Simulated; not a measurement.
# Cs2P6Zn8, PBE: a self-consistent calculation at fixed positions

Program: an electronic-structure code (development build), plane waves with its own PAW datasets. The cell is strained, with displaced atoms. It was generated, and needn't be a real material.

## Input

Lengths are in Å, energies in eV and positions fractional. Keys for the starting density, mixing and convergence are left out.

```yaml
crystal:
  lattice:
    - [7.963933, -0.006246, 0.105532]
    - [-0.003123, 3.957819, 0.010597]
    - [4.115422, 0.023678, 10.230127]
  atoms:
    - { symbol: Cs, position: [0.249518, 0.998729, 0.497936] }
    - { symbol: Cs, position: [0.753546, 0.017959, 0.496966] }
    - { symbol: P, position: [0.108034, 0.50235, 0.270944] }
    - { symbol: P, position: [0.625164, 0.508803, 0.278616] }
    - { symbol: P, position: [0.399207, 0.523318, 0.71867] }
    - { symbol: P, position: [0.892085, 0.502708, 0.717557] }
    - { symbol: P, position: [0.002403, 0.022806, 0.998076] }
    - { symbol: P, position: [0.488015, 0.994199, 0.996451] }
    - { symbol: Zn, position: [0.423624, 0.514741, 0.146827] }
    - { symbol: Zn, position: [0.916848, 0.483114, 0.155139] }
    - { symbol: Zn, position: [0.182838, 0.013086, 0.148687] }
    - { symbol: Zn, position: [0.669338, 0.009616, 0.150134] }
    - { symbol: Zn, position: [0.075411, 0.509753, 0.850711] }
    - { symbol: Zn, position: [0.570853, 0.50875, 0.846696] }
    - { symbol: Zn, position: [0.328038, 0.004155, 0.843929] }
    - { symbol: Zn, position: [0.840437, 0.011347, 0.848709] }
kpoints:
  mp_grid: { grid: [3, 5, 2], shift: [0.0, 0.0, 0.0] }
magnetization:
  spin_polarized: false
scf:
  occupations: { method: fermi_dirac }
  lower_state_search: "off"
hamiltonian:
  pseudopotentials: { kind: paw }
  xc: pbe
basis:
  ecutwfc: 420
```

## Result

- Free energy: -42432.0993 eV per cell, -2652.0062 eV per atom (its zero depends on the PAW datasets)
- Energy extrapolated to zero smearing: -42432.0868 eV per cell
- Valence electrons: 144
- k-points at the start of the run: 16
- Spin: not polarised

Electrons near each atom are the smooth valence density's integral over a sphere (radii in Å: Cs 1.40, P 1.39, Zn 1.40). The spheres may overlap, only waves up to 11 Å⁻¹ are summed, and the values aren't ionic charges.

| Atom | Electrons |
|---|---|
| Cs 1 | 6.66 |
| Cs 2 | 6.67 |
| P 3 | 4.70 |
| P 4 | 4.70 |
| P 5 | 4.68 |
| P 6 | 4.61 |
| P 7 | 4.80 |
| P 8 | 4.81 |
| Zn 9 | 11.42 |
| Zn 10 | 11.61 |
| Zn 11 | 11.58 |
| Zn 12 | 11.43 |
| Zn 13 | 11.46 |
| Zn 14 | 11.49 |
| Zn 15 | 11.53 |
| Zn 16 | 11.44 |

Long-wave Fourier components of the smooth valence density, as its integral over the cell times exp(-iG·r), in electrons:

| h k l | d, Å | Re | Im |
|---|---|---|---|
| 0 0 1 | 10.175 | 43.4 | 0.23 |
| 1 0 1 | 7.482 | 0.73 | -0.87 |
| 1 0 0 | 7.349 | -0.06 | -0.61 |
| 1 0 2 | 5.232 | -0.05 | 1.02 |
| 1 0 -1 | 5.097 | -1.35 | -1.46 |
| 0 0 2 | 5.087 | -21.6 | -0.36 |
| 2 0 1 | 3.981 | 3.41 | 4.67 |
| 0 1 0 | 3.958 | 3.22 | -1.42 |
| 2 0 2 | 3.741 | -2.20 | 2.17 |
| 0 1 1 | 3.695 | -2.96 | -0.42 |
| 0 1 -1 | 3.682 | 0.23 | -0.91 |
| 2 0 0 | 3.675 | -0.18 | 2.56 |
| 1 0 3 | 3.663 | -1.03 | 3.37 |
| 1 0 -2 | 3.586 | -0.08 | -2.22 |

This state isn't known to be the ground state.
